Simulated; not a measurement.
# Au4Pb2P3, r2SCAN: a self-consistent calculation at fixed positions

Program: an electronic-structure code (development build), plane waves with its own PAW datasets. The cell is a crystal's, with a point defect. It was generated, and needn't be a real material.

## Input

Lengths are in Å, energies in eV and positions fractional. Keys for the starting density, mixing and convergence are left out.

```yaml
crystal:
  lattice:
    - [3.287152, -0.007276, -0.028586]
    - [1.656359, -5.748561, 0.021149]
    - [0.099088, 0.069929, -11.359434]
  atoms:
    - { symbol: Au, position: [0.213206, 0.53766, 0.751978] }
    - { symbol: Au, position: [0.776534, 0.453245, 0.240637] }
    - { symbol: Au, position: [0.016681, 0.996532, 0.99391] }
    - { symbol: Au, position: [0.99097, 0.995908, 0.495919] }
    - { symbol: Pb, position: [0.458223, 0.04052, 0.742553] }
    - { symbol: Pb, position: [0.533966, 0.95178, 0.250629] }
    - { symbol: P, position: [0.220166, 0.587753, 0.959738] }
    - { symbol: P, position: [0.795322, 0.405821, 0.448923] }
    - { symbol: P, position: [0.188314, 0.604469, 0.540778] }
kpoints:
  mp_grid: { grid: [6, 3, 2], shift: [0.0, 0.5, 0.5] }
magnetization:
  spin_polarized: false
scf:
  occupations: { method: fermi_dirac, width: 0.0408 }
  lower_state_search: "off"
hamiltonian:
  pseudopotentials: { kind: paw }
  xc: r2scan
basis:
  ecutwfc: 500
```

## Result

- Free energy: -78771.7709 eV per cell, -8752.4190 eV per atom (its zero depends on the PAW datasets)
- Energy extrapolated to zero smearing: -78771.7584 eV per cell
- Valence electrons: 119
- k-points at the start of the run: 18
- Spin: not polarised

Electrons near each atom are the smooth valence density's integral over a sphere (radii in Å: Au 1.40, Pb 1.40, P 1.39). The spheres may overlap, only waves up to 11 Å⁻¹ are summed, and the values aren't ionic charges.

| Atom | Electrons |
|---|---|
| Au 1 | 17.94 |
| Au 2 | 17.77 |
| Au 3 | 17.76 |
| Au 4 | 17.96 |
| Pb 5 | 11.93 |
| Pb 6 | 11.93 |
| P 7 | 4.26 |
| P 8 | 4.82 |
| P 9 | 4.90 |

Long-wave Fourier components of the smooth valence density, as its integral over the cell times exp(-iG·r), in electrons:

| h k l | d, Å | Re | Im |
|---|---|---|---|
| 0 0 1 | 11.357 | -3.74 | 1.11 |
| 0 1 0 | 5.745 | 13.9 | 2.57 |
| 0 0 2 | 5.679 | -13.2 | 1.81 |
| 0 1 -1 | 5.152 | 4.79 | 1.86 |
| 0 1 1 | 5.101 | -3.03 | 0.93 |
| 0 1 -2 | 4.064 | 32.1 | 1.70 |
| 0 1 2 | 4.014 | 32.3 | 3.37 |
| 0 0 3 | 3.786 | -3.02 | 1.88 |
| 0 1 -3 | 3.179 | 4.69 | 0.81 |
| 1 1 0 | 3.164 | 12.2 | 1.18 |
| 1 0 0 | 3.156 | 15.6 | -2.64 |
| 0 1 3 | 3.143 | 4.11 | 0.71 |
| 1 1 1 | 3.058 | -25.5 | -2.10 |
| 1 0 1 | 3.057 | 27.9 | -1.94 |

This state isn't known to be the ground state.
